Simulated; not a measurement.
# NbNi3, a composed functional: a self-consistent calculation at fixed positions

Program: an electronic-structure code (development build), plane waves with its own PAW datasets. The cell is strained, with displaced atoms. It was generated, and needn't be a real material.

## Input

Lengths are in Å, energies in eV and positions fractional. Keys for the starting density, mixing and convergence are left out.

```yaml
crystal:
  lattice:
    - [-0.085577, 3.738381, 0.033958]
    - [3.811188, -0.085577, -0.084893]
    - [1.949692, 1.791646, -3.757906]
  atoms:
    - { symbol: Nb, position: [0.996647, 0.004062, 0.016359] }
    - { symbol: Ni, position: [0.514179, 0.53031, 0.971584] }
    - { symbol: Ni, position: [0.719907, 0.222491, 0.512075] }
    - { symbol: Ni, position: [0.256024, 0.737088, 0.500586] }
kpoints:
  mp_grid: { grid: [3, 3, 3], shift: [0, 0, 0] }
magnetization:
  spin_polarized: false
scf:
  occupations: { method: gaussian, width: 0.1297 }
hamiltonian:
  pseudopotentials: { kind: paw }
  xc:
    exchange: pbe
    correlation: pbe
    exx: { coeff: 0.239, omega: 0.296 }
basis:
  ecutwfc: 420
```

## Result

The hybrid ran on the mesh above. Its free energy and density were then corrected to a 5×5×5 mesh, by adding the change that a PBE run showed between the two meshes.

- Free energy: -22067.8478 eV per cell, -5516.9620 eV per atom (its zero depends on the PAW datasets)
- Valence electrons: 67
- k-points at the start of the run: 14
- Spin: not polarised

Electrons near each atom are the smooth valence density's integral over a sphere (radii in Å: Nb 1.40, Ni 1.38). The spheres may overlap, only waves up to 11 Å⁻¹ are summed, and the values aren't ionic charges.

| Atom | Electrons |
|---|---|
| Nb 1 | 11.28 |
| Ni 2 | 17.85 |
| Ni 3 | 17.86 |
| Ni 4 | 17.88 |

Long-wave Fourier components of the smooth valence density, as the integral over the cell of the density times exp(-iG·r), in electrons:

| h k l | d, Å | Re | Im |
|---|---|---|---|
| 0 0 1 | 3.729 | -6.95 | 2.99 |
| 0 1 1 | 3.453 | -7.18 | -0.83 |
| 1 0 0 | 3.362 | -10.1 | 1.18 |
| 0 1 0 | 3.330 | -5.33 | 2.69 |
| 1 0 1 | 3.317 | -4.66 | -1.80 |
| 1 -1 0 | 2.727 | -7.05 | 2.94 |
| 1 1 1 | 2.608 | -6.62 | -5.98 |
| 1 -1 -1 | 2.250 | 38.7 | -0.48 |
| 1 1 2 | 2.156 | 37.2 | 2.71 |
| 1 -1 1 | 2.156 | 37.0 | 0.81 |
| 0 1 2 | 2.126 | -7.47 | -2.79 |
| 1 1 0 | 2.118 | 35.8 | 1.32 |
| 1 0 -1 | 2.086 | -3.32 | 3.73 |
| 1 0 2 | 2.054 | -7.43 | -3.54 |

This state isn't known to be the ground state. Spin polarisation was switched off, and a magnetic state may lie much lower.
